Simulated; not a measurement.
# ZrBr6Cs2, a composed functional: a self-consistent calculation at fixed positions

Program: an electronic-structure code (development build), plane waves with its own PAW datasets. The cell is a known structure type with other elements put in, then strained and with its atoms displaced. It was generated, and needn't be a real material.

## Input

Lengths are in Å, energies in eV and positions fractional. Keys for the starting density, mixing and convergence are left out.

```yaml
crystal:
  lattice:
    - [0.072219, 5.324383, 5.535893]
    - [5.18614, 0.073382, 5.53473]
    - [5.357893, 5.494974, -0.098371]
  atoms:
    - { symbol: Zr, position: [0.005202, 0.005739, 0.996435] }
    - { symbol: Br, position: [0.776761, 0.233508, 0.23462] }
    - { symbol: Br, position: [0.254664, 0.764524, 0.221595] }
    - { symbol: Br, position: [0.252123, 0.761822, 0.754846] }
    - { symbol: Br, position: [0.768077, 0.225079, 0.759435] }
    - { symbol: Br, position: [0.221959, 0.232884, 0.772832] }
    - { symbol: Br, position: [0.758301, 0.748142, 0.238411] }
    - { symbol: Cs, position: [0.246231, 0.250309, 0.248274] }
    - { symbol: Cs, position: [0.746811, 0.760392, 0.756081] }
kpoints:
  mp_grid: { grid: [3, 3, 3], shift: [0.5, 0.0, 0.0] }
magnetization:
  spin_polarized: false
scf:
  occupations: { method: fermi_dirac }
  lower_state_search: "off"
hamiltonian:
  pseudopotentials: { kind: paw }
  xc: { exchange: rpw86, correlation: pbe }
basis:
  ecutwfc: 420
```

## Result

- Free energy: -32595.5119 eV per cell, -3621.7235 eV per atom (its zero depends on the PAW datasets)
- Energy extrapolated to zero smearing: -32595.5119 eV per cell
- Valence electrons: 72
- k-points at the start of the run: 14
- Spin: not polarised

Electrons near each atom are the smooth valence density's integral over a sphere (radii in Å: Zr 1.40, Br 1.40, Cs 1.40). The spheres may overlap, only waves up to 11 Å⁻¹ are summed, and the values aren't ionic charges.

| Atom | Electrons |
|---|---|
| Zr 1 | 10.13 |
| Br 2 | 6.18 |
| Br 3 | 6.15 |
| Br 4 | 6.15 |
| Br 5 | 6.14 |
| Br 6 | 6.18 |
| Br 7 | 6.08 |
| Cs 8 | 6.66 |
| Cs 9 | 6.66 |

Long-wave Fourier components of the smooth valence density, as the integral over the cell of the density times exp(-iG·r), in electrons:

| h k l | d, Å | Re | Im |
|---|---|---|---|
| 0 0 1 | 6.398 | 13.5 | 0.25 |
| 1 1 1 | 6.249 | 10.8 | -0.30 |
| 1 0 0 | 6.128 | 12.3 | -0.32 |
| 0 1 0 | 6.124 | 13.0 | -0.16 |
| 1 1 0 | 5.583 | 7.87 | -3.08 |
| 1 0 1 | 5.368 | 7.81 | -0.40 |
| 0 1 1 | 5.231 | 7.76 | 1.17 |
| 0 1 -1 | 3.903 | 8.44 | -1.36 |
| 1 0 -1 | 3.852 | 8.25 | -0.95 |
| 2 1 1 | 3.837 | 8.05 | -2.51 |
| 1 1 2 | 3.835 | 8.10 | -0.69 |
| 1 2 1 | 3.784 | 7.96 | -1.66 |
| 1 -1 0 | 3.664 | 7.89 | 2.12 |
| 1 1 -1 | 3.382 | 6.53 | -1.15 |

This state isn't known to be the ground state.
